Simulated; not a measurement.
# Ag8Te4, PBE: a self-consistent calculation at fixed positions

Program: an electronic-structure code (development build), plane waves with its own PAW datasets. The cell is strained, with displaced atoms. It was generated, and needn't be a real material.

## Input

Lengths are in Å, energies in eV and positions fractional. Keys for the starting density, mixing and convergence are left out.

```yaml
crystal:
  lattice:
    - [7.905322, -0.017022, -0.029972]
    - [-0.009426, 4.459214, 0.02974]
    - [3.066812, 0.043034, 7.295692]
  atoms:
    - { symbol: Ag, position: [0.651118, 0.155444, 0.368676] }
    - { symbol: Ag, position: [0.842216, 0.629088, 0.133805] }
    - { symbol: Ag, position: [0.344442, 0.848387, 0.625348] }
    - { symbol: Ag, position: [0.176743, 0.31956, 0.854781] }
    - { symbol: Ag, position: [0.332362, 0.85697, 1.8e-05] }
    - { symbol: Ag, position: [0.172934, 0.339626, 0.489743] }
    - { symbol: Ag, position: [0.658676, 0.13798, 0.007097] }
    - { symbol: Ag, position: [0.819373, 0.684661, 0.508638] }
    - { symbol: Te, position: [0.040209, 0.177281, 0.233983] }
    - { symbol: Te, position: [0.502129, 0.658498, 0.275059] }
    - { symbol: Te, position: [0.967814, 0.844659, 0.75848] }
    - { symbol: Te, position: [0.527161, 0.332085, 0.742931] }
kpoints:
  mp_grid: { grid: [3, 4, 3], shift: [0.5, 0.0, 0.5] }
magnetization:
  spin_polarized: false
scf:
  occupations: { method: fermi_dirac }
  lower_state_search: "off"
hamiltonian:
  pseudopotentials: { kind: paw }
  xc: pbe
basis:
  ecutwfc: 420
```

## Result

- Free energy: -88643.4298 eV per cell, -7386.9525 eV per atom (its zero depends on the PAW datasets)
- Energy extrapolated to zero smearing: -88643.4151 eV per cell
- Valence electrons: 216
- k-points at the start of the run: 19
- Spin: not polarised

Electrons near each atom are the smooth valence density's integral over a sphere (radii in Å: Ag 1.40, Te 1.40). The spheres may overlap, only waves up to 11 Å⁻¹ are summed, and the values aren't ionic charges.

| Atom | Electrons |
|---|---|
| Ag 1 | 18.21 |
| Ag 2 | 18.21 |
| Ag 3 | 18.18 |
| Ag 4 | 18.19 |
| Ag 5 | 18.03 |
| Ag 6 | 18.03 |
| Ag 7 | 18.07 |
| Ag 8 | 18.03 |
| Te 9 | 14.18 |
| Te 10 | 14.29 |
| Te 11 | 14.16 |
| Te 12 | 14.22 |

Long-wave Fourier components of the smooth valence density, as the integral over the cell of the density times exp(-iG·r), in electrons:

| h k l | d, Å | Re | Im |
|---|---|---|---|
| 0 0 1 | 7.307 | -2.49 | -0.39 |
| 1 0 0 | 7.299 | -5.78 | 0.46 |
| 1 0 1 | 6.580 | 30.0 | -0.39 |
| 0 1 0 | 4.459 | 5.26 | -2.83 |
| 1 0 -1 | 4.389 | -34.0 | -0.52 |
| 1 0 2 | 3.926 | 0.41 | -5.26 |
| 2 0 1 | 3.922 | -7.82 | -1.11 |
| 0 1 1 | 3.829 | 10.9 | 0.68 |
| 1 -1 0 | 3.821 | -3.23 | -2.75 |
| 1 1 0 | 3.790 | -18.5 | -2.43 |
| 0 1 -1 | 3.784 | 13.3 | -7.69 |
| 1 1 1 | 3.698 | -7.96 | 0.06 |
| 1 -1 1 | 3.684 | -0.03 | -0.41 |
| 0 0 2 | 3.653 | 7.60 | -0.01 |

This state isn't known to be the ground state.
